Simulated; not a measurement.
# VZn3, a composed functional: a self-consistent calculation at fixed positions

Program: an electronic-structure code (development build), plane waves with its own PAW datasets. The cell matches entry 1527225 of the Crystallography Open Database, at 1.008 times its volume per atom.

## Input

Lengths are in Å, energies in eV and positions fractional. Keys for the starting density, mixing and convergence are left out.

```yaml
crystal:
  lattice:
    - [3.858079, 0.0, 0.0]
    - [0.0, 3.858079, 0.0]
    - [0.0, 0.0, 3.858079]
  atoms:
    - { symbol: V, position: [0.0, 0.0, 0.0] }
    - { symbol: Zn, position: [0.0, 0.5, 0.5] }
    - { symbol: Zn, position: [0.5, 0.0, 0.5] }
    - { symbol: Zn, position: [0.5, 0.5, 0.0] }
kpoints:
  mp_grid: { grid: [5, 5, 5], shift: [0.5, 0.5, 0.5] }
magnetization:
  spin_polarized: false
scf:
  occupations: { method: fermi_dirac }
  lower_state_search: "off"
hamiltonian:
  pseudopotentials: { kind: paw }
  xc: { exchange: r2scan, correlation: pbesol }
basis:
  ecutwfc: 500
```

## Result

- Free energy: -12912.5768 eV per cell, -3228.1442 eV per atom (its zero depends on the PAW datasets)
- Energy extrapolated to zero smearing: -12912.5431 eV per cell
- Valence electrons: 49
- k-points at the start of the run: 10
- Spin: not polarised

Electrons near each atom are the smooth valence density's integral over a sphere (radii in Å: V 1.40, Zn 1.40). The spheres may overlap, only waves up to 11 Å⁻¹ are summed, and the values aren't ionic charges.

| Atom | Electrons |
|---|---|
| V 1 | 12.05 |
| Zn 2 | 11.52 |
| Zn 3 | 11.52 |
| Zn 4 | 11.52 |

Long-wave Fourier components of the smooth valence density, as its integral over the cell times exp(-iG·r), in electrons:

| h k l | d, Å | Re | Im |
|---|---|---|---|
| 0 0 1 | 3.858 | 0.23 | 0.00 |
| 0 1 0 | 3.858 | 0.23 | 0.00 |
| 1 0 0 | 3.858 | 0.23 | 0.00 |
| 0 1 1 | 2.728 | -0.36 | 0.00 |
| 0 1 -1 | 2.728 | -0.36 | 0.00 |
| 1 0 1 | 2.728 | -0.36 | 0.00 |
| 1 0 -1 | 2.728 | -0.36 | 0.00 |
| 1 1 0 | 2.728 | -0.36 | 0.00 |
| 1 -1 0 | 2.728 | -0.36 | 0.00 |
| 1 1 1 | 2.228 | 27.2 | 0.00 |
| 1 1 -1 | 2.228 | 27.2 | 0.00 |
| 1 -1 1 | 2.228 | 27.2 | 0.00 |
| 1 -1 -1 | 2.228 | 27.2 | 0.00 |
| 0 0 2 | 1.929 | 24.0 | 0.00 |

This state isn't known to be the ground state.
